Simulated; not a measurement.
# Zn2GaCuS4F6Mn2, a composed functional: a self-consistent calculation at fixed positions

Program: an electronic-structure code (development build), plane waves with its own PAW datasets. The cell is a stack of two films. It was generated, and needn't be a real material.

## Input

Lengths are in Å, energies in eV and positions fractional. Keys for the starting density, mixing and convergence are left out.

```yaml
crystal:
  lattice:
    - [5.13869, 0.037713, -0.052926]
    - [-2.608667, -5.393475, 0.032619]
    - [-0.101805, -0.011357, 9.723031]
  atoms:
    - { symbol: Zn, position: [0.801538, 0.325584, 0.238429] }
    - { symbol: Zn, position: [0.387943, 0.52193, 0.533935] }
    - { symbol: Ga, position: [0.445717, 0.696068, 0.112992] }
    - { symbol: Cu, position: [0.10596, 0.916856, 0.389715] }
    - { symbol: S, position: [0.499459, 0.226927, 0.466905] }
    - { symbol: S, position: [0.556183, 0.387876, 0.026924] }
    - { symbol: S, position: [0.907656, 0.997138, 0.170253] }
    - { symbol: S, position: [0.174319, 0.604829, 0.304] }
    - { symbol: F, position: [0.857272, 0.038091, 0.71791] }
    - { symbol: F, position: [0.290745, 0.944874, 0.825004] }
    - { symbol: F, position: [0.737884, 0.867931, 0.945216] }
    - { symbol: F, position: [0.88304, 0.560631, 0.651483] }
    - { symbol: F, position: [0.815527, 0.372985, 0.856137] }
    - { symbol: F, position: [0.431213, 0.503209, 0.753678] }
    - { symbol: Mn, position: [0.043926, 0.180908, 0.84619] }
    - { symbol: Mn, position: [0.396618, 0.832526, 0.670286] }
kpoints:
  mp_grid: { grid: [4, 4, 2], shift: [0.0, 0.0, 0.5] }
magnetization:
  spin_polarized: false
scf:
  occupations: { method: fermi_dirac }
  lower_state_search: "off"
hamiltonian:
  pseudopotentials: { kind: paw }
  xc: { exchange: r2scan, correlation: pbe }
basis:
  ecutwfc: 500
```

## Result

- Free energy: -33351.7348 eV per cell, -2084.4834 eV per atom (its zero depends on the PAW datasets)
- Energy extrapolated to zero smearing: -33351.4871 eV per cell
- Valence electrons: 152
- k-points at the start of the run: 16
- Spin: not polarised

Electrons near each atom are the smooth valence density's integral over a sphere (radii in Å: Zn 1.40, Ga 1.40, Cu 1.40, S 1.32, F 0.96, Mn 1.40). The spheres may overlap, only waves up to 11 Å⁻¹ are summed, and the values aren't ionic charges.

| Atom | Electrons |
|---|---|
| Zn 1 | 11.56 |
| Zn 2 | 11.31 |
| Ga 3 | 12.04 |
| Cu 4 | 18.56 |
| S 5 | 5.40 |
| S 6 | 5.17 |
| S 7 | 5.32 |
| S 8 | 5.70 |
| F 9 | 6.91 |
| F 10 | 6.74 |
| F 11 | 6.72 |
| F 12 | 6.62 |
| F 13 | 6.64 |
| F 14 | 6.68 |
| Mn 15 | 15.44 |
| Mn 16 | 14.28 |

Long-wave Fourier components of the smooth valence density, as its integral over the cell times exp(-iG·r), in electrons:

| h k l | d, Å | Re | Im |
|---|---|---|---|
| 0 0 1 | 9.722 | -4.40 | 16.3 |
| 0 1 0 | 5.374 | 5.70 | 9.56 |
| 0 0 2 | 4.861 | -19.9 | 7.90 |
| 0 1 1 | 4.707 | 4.15 | -7.13 |
| 0 1 -1 | 4.699 | -1.96 | -13.3 |
| 1 -1 0 | 4.662 | 1.25 | 11.3 |
| 1 0 0 | 4.609 | 1.32 | -9.10 |
| 1 -1 -1 | 4.236 | 17.7 | 15.5 |
| 1 0 -1 | 4.194 | -3.53 | 26.7 |
| 1 -1 1 | 4.171 | -10.7 | 22.4 |
| 1 0 1 | 4.136 | 2.06 | 14.1 |
| 0 1 2 | 3.609 | 14.1 | 30.1 |
| 0 1 -2 | 3.601 | -24.4 | -16.0 |
| 1 -1 -2 | 3.398 | -3.20 | -16.7 |

This state isn't known to be the ground state.
